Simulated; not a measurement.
# WKRb2F6, PBE with spin-orbit coupling: a self-consistent calculation at fixed positions

Program: an electronic-structure code (development build), plane waves with its own PAW datasets. The cell is a known structure type with other elements put in, at an estimated volume. It was generated, and needn't be a real material.

## Input

Lengths are in Å, energies in eV and positions fractional. Keys for the starting density, mixing and convergence are left out.

```yaml
crystal:
  lattice:
    - [0.0, 4.518374, 4.518374]
    - [4.518374, 0.0, 4.518374]
    - [4.518374, 4.518374, 0.0]
  atoms:
    - { symbol: W, position: [0.0, 0.0, 0.0] }
    - { symbol: K, position: [0.5, 0.5, 0.5] }
    - { symbol: Rb, position: [0.25, 0.25, 0.25] }
    - { symbol: Rb, position: [0.75, 0.75, 0.75] }
    - { symbol: F, position: [0.773, 0.227, 0.227] }
    - { symbol: F, position: [0.227, 0.773, 0.227] }
    - { symbol: F, position: [0.227, 0.773, 0.773] }
    - { symbol: F, position: [0.773, 0.227, 0.773] }
    - { symbol: F, position: [0.227, 0.227, 0.773] }
    - { symbol: F, position: [0.773, 0.773, 0.227] }
kpoints:
  mp_grid: { grid: [4, 4, 4], shift: [0.0, 0.0, 0.0] }
magnetization:
  noncollinear: true
  spin_orbit: true
scf:
  occupations: { method: fermi_dirac, width: 0.0525 }
hamiltonian:
  pseudopotentials: { kind: paw_fr }
  xc: pbe
basis:
  ecutwfc: 420
```

## Result

- Free energy: -23340.2877 eV per cell, -2334.0288 eV per atom (its zero depends on the PAW datasets)
- Energy extrapolated to zero smearing: -23340.2310 eV per cell
- Valence electrons: 83
- k-points at the start of the run: 8
- Spin: spinor wavefunctions, with every site's spin moment under 0.01 μB

Electrons near each atom are the smooth valence density's integral over a sphere (radii in Å: W 1.40, K 1.40, Rb 1.40, F 0.96). The spheres may overlap, only waves up to 11 Å⁻¹ are summed, and the values aren't ionic charges.

| Atom | Electrons |
|---|---|
| W 1 | 12.68 |
| K 2 | 7.96 |
| Rb 3 | 7.44 |
| Rb 4 | 7.44 |
| F 5 | 6.72 |
| F 6 | 6.72 |
| F 7 | 6.72 |
| F 8 | 6.72 |
| F 9 | 6.72 |
| F 10 | 6.72 |

Long-wave Fourier components of the smooth valence density, as its integral over the cell times exp(-iG·r), in electrons:

| h k l | d, Å | Re | Im |
|---|---|---|---|
| 0 0 1 | 5.217 | 9.41 | 0.00 |
| 0 1 0 | 5.217 | 9.41 | 0.00 |
| 1 0 0 | 5.217 | 9.41 | 0.00 |
| 1 1 1 | 5.217 | 9.41 | 0.00 |
| 0 1 1 | 4.518 | 18.0 | 0.00 |
| 1 0 1 | 4.518 | 18.0 | 0.00 |
| 1 1 0 | 4.518 | 18.0 | 0.00 |
| 1 2 1 | 3.195 | 11.7 | 0.00 |
| 2 1 1 | 3.195 | 11.7 | 0.00 |
| 0 1 -1 | 3.195 | 11.7 | 0.00 |
| 1 0 -1 | 3.195 | 11.7 | 0.00 |
| 1 1 2 | 3.195 | 11.7 | 0.00 |
| 1 -1 0 | 3.195 | 11.7 | 0.00 |
| 0 1 2 | 2.725 | 0.55 | 0.00 |

A later search on this cell and these settings reached a state 98 meV per atom lower, so the state above isn't the ground state.
